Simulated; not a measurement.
# CdN2Br2, PBE with spin-orbit coupling: a self-consistent calculation at fixed positions

Program: an electronic-structure code (development build), plane waves with its own PAW datasets. The cell is a known structure type with other elements put in, at an estimated volume. It was generated, and needn't be a real material.

## Input

Lengths are in Å, energies in eV and positions fractional. Keys for the starting density, mixing and convergence are left out.

```yaml
crystal:
  lattice:
    - [4.216902, 4.274012, 0.0]
    - [4.216902, -4.274012, 0.0]
    - [0.0, 0.0, -4.08313]
  atoms:
    - { symbol: Cd, position: [0.0, 0.0, 0.0] }
    - { symbol: "N", position: [0.25, 0.75, 0.0] }
    - { symbol: "N", position: [0.75, 0.25, 0.0] }
    - { symbol: Br, position: [0.226, 0.226, 0.5] }
    - { symbol: Br, position: [0.774, 0.774, 0.5] }
kpoints:
  mp_grid: { grid: [3, 3, 5], shift: [0.5, 0.5, 0.0] }
magnetization:
  noncollinear: true
  spin_orbit: true
scf:
  occupations: { method: fermi_dirac, width: 0.0451 }
hamiltonian:
  pseudopotentials: { kind: paw_fr }
  xc: pbe
basis:
  ecutwfc: 420
```

## Result

- Free energy: -14580.9145 eV per cell, -2916.1829 eV per atom (its zero depends on the PAW datasets)
- Energy extrapolated to zero smearing: -14580.8517 eV per cell
- Valence electrons: 44
- k-points at the start of the run: 12
- Spin: spinor wavefunctions, with every site's spin moment under 0.01 μB

Electrons near each atom are the smooth valence density's integral over a sphere (radii in Å: Cd 1.40, N 1.02, Br 1.40). The spheres may overlap, only waves up to 11 Å⁻¹ are summed, and the values aren't ionic charges.

| Atom | Electrons |
|---|---|
| Cd 1 | 18.81 |
| N 2 | 4.17 |
| N 3 | 4.17 |
| Br 4 | 5.88 |
| Br 5 | 5.88 |

Long-wave Fourier components of the smooth valence density, as its integral over the cell times exp(-iG·r), in electrons:

| h k l | d, Å | Re | Im |
|---|---|---|---|
| 0 1 0 | 6.004 | 19.3 | 0.00 |
| 1 0 0 | 6.004 | 19.3 | 0.00 |
| 1 -1 0 | 4.274 | 16.8 | 0.00 |
| 1 1 0 | 4.217 | 15.5 | 0.00 |
| 0 0 1 | 4.083 | 15.0 | 0.00 |
| 0 1 1 | 3.376 | 13.3 | 0.00 |
| 0 1 -1 | 3.376 | 13.3 | 0.00 |
| 1 0 1 | 3.376 | 13.3 | 0.00 |
| 1 0 -1 | 3.376 | 13.3 | 0.00 |
| 0 2 0 | 3.002 | 1.78 | 0.00 |
| 2 0 0 | 3.002 | 1.78 | 0.00 |
| 1 -1 1 | 2.952 | 1.57 | 0.00 |
| 1 -1 -1 | 2.952 | 1.57 | 0.00 |
| 1 1 1 | 2.933 | 24.6 | 0.00 |

A later search on this cell and these settings reached a state 622 meV per atom lower, so the state above isn't the ground state.
